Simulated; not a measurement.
# TbO4BrBi2, a composed functional: a self-consistent calculation at fixed positions

Program: an electronic-structure code (development build), plane waves with its own PAW datasets. The cell is strained, with displaced atoms. It was generated, and needn't be a real material.

## Input

Lengths are in Å, energies in eV and positions fractional. Keys for the starting density, mixing and convergence are left out.

```yaml
crystal:
  lattice:
    - [3.875813, 0.067743, -0.044581]
    - [0.067743, 3.790378, -0.060379]
    - [-0.105211, -0.142495, 9.388478]
  atoms:
    - { symbol: Tb, position: [0.963183, 0.010325, 0.016994] }
    - { symbol: O, position: [0.438586, 0.00584, 0.832198] }
    - { symbol: O, position: [0.033523, 0.468412, 0.82341] }
    - { symbol: O, position: [0.546522, 0.991188, 0.152405] }
    - { symbol: O, position: [0.928559, 0.546734, 0.130159] }
    - { symbol: Br, position: [0.959549, 0.015761, 0.498928] }
    - { symbol: Bi, position: [0.459396, 0.434179, 0.713564] }
    - { symbol: Bi, position: [0.502877, 0.499058, 0.276237] }
kpoints:
  mp_grid: { grid: [5, 5, 2], shift: [0.0, 0.0, 0.5] }
magnetization:
  spin_polarized: false
scf:
  occupations: { method: fermi_dirac, width: 0.125 }
  lower_state_search: "off"
hamiltonian:
  pseudopotentials: { kind: paw }
  xc: { exchange: { b88: 0.14, slater: 0.86 }, correlation: lyp }
basis:
  ecutwfc: 420
```

## Result

- Free energy: -38641.5026 eV per cell, -4830.1878 eV per atom (its zero depends on the PAW datasets)
- Energy extrapolated to zero smearing: -38640.9559 eV per cell
- Valence electrons: 80
- k-points at the start of the run: 25
- Spin: not polarised

Electrons near each atom are the smooth valence density's integral over a sphere (radii in Å: Tb 1.40, O 0.95, Br 1.40, Bi 1.40). The spheres may overlap, only waves up to 11 Å⁻¹ are summed, and the values aren't ionic charges.

| Atom | Electrons |
|---|---|
| Tb 1 | 17.07 |
| O 2 | 5.64 |
| O 3 | 5.65 |
| O 4 | 5.69 |
| O 5 | 5.69 |
| Br 6 | 6.03 |
| Bi 7 | 13.07 |
| Bi 8 | 12.72 |

Long-wave Fourier components of the smooth valence density, as its integral over the cell times exp(-iG·r), in electrons:

| h k l | d, Å | Re | Im |
|---|---|---|---|
| 0 0 1 | 9.383 | 18.8 | -0.72 |
| 0 0 2 | 4.692 | -8.96 | -5.90 |
| 1 0 0 | 3.873 | -1.85 | 2.60 |
| 0 1 0 | 3.787 | -0.58 | -4.61 |
| 1 0 -1 | 3.608 | 4.97 | 3.48 |
| 1 0 1 | 3.553 | 20.8 | 3.39 |
| 0 1 -1 | 3.550 | 6.96 | 2.19 |
| 0 1 1 | 3.475 | 18.1 | -0.27 |
| 0 0 3 | 3.128 | 0.24 | -8.09 |
| 1 0 -2 | 3.019 | 23.7 | 7.35 |
| 0 1 -2 | 2.992 | 26.2 | 3.50 |
| 1 0 2 | 2.955 | 33.2 | 4.20 |
| 0 1 2 | 2.904 | 27.0 | 0.91 |
| 1 1 0 | 2.756 | 9.31 | 5.45 |

This state isn't known to be the ground state.
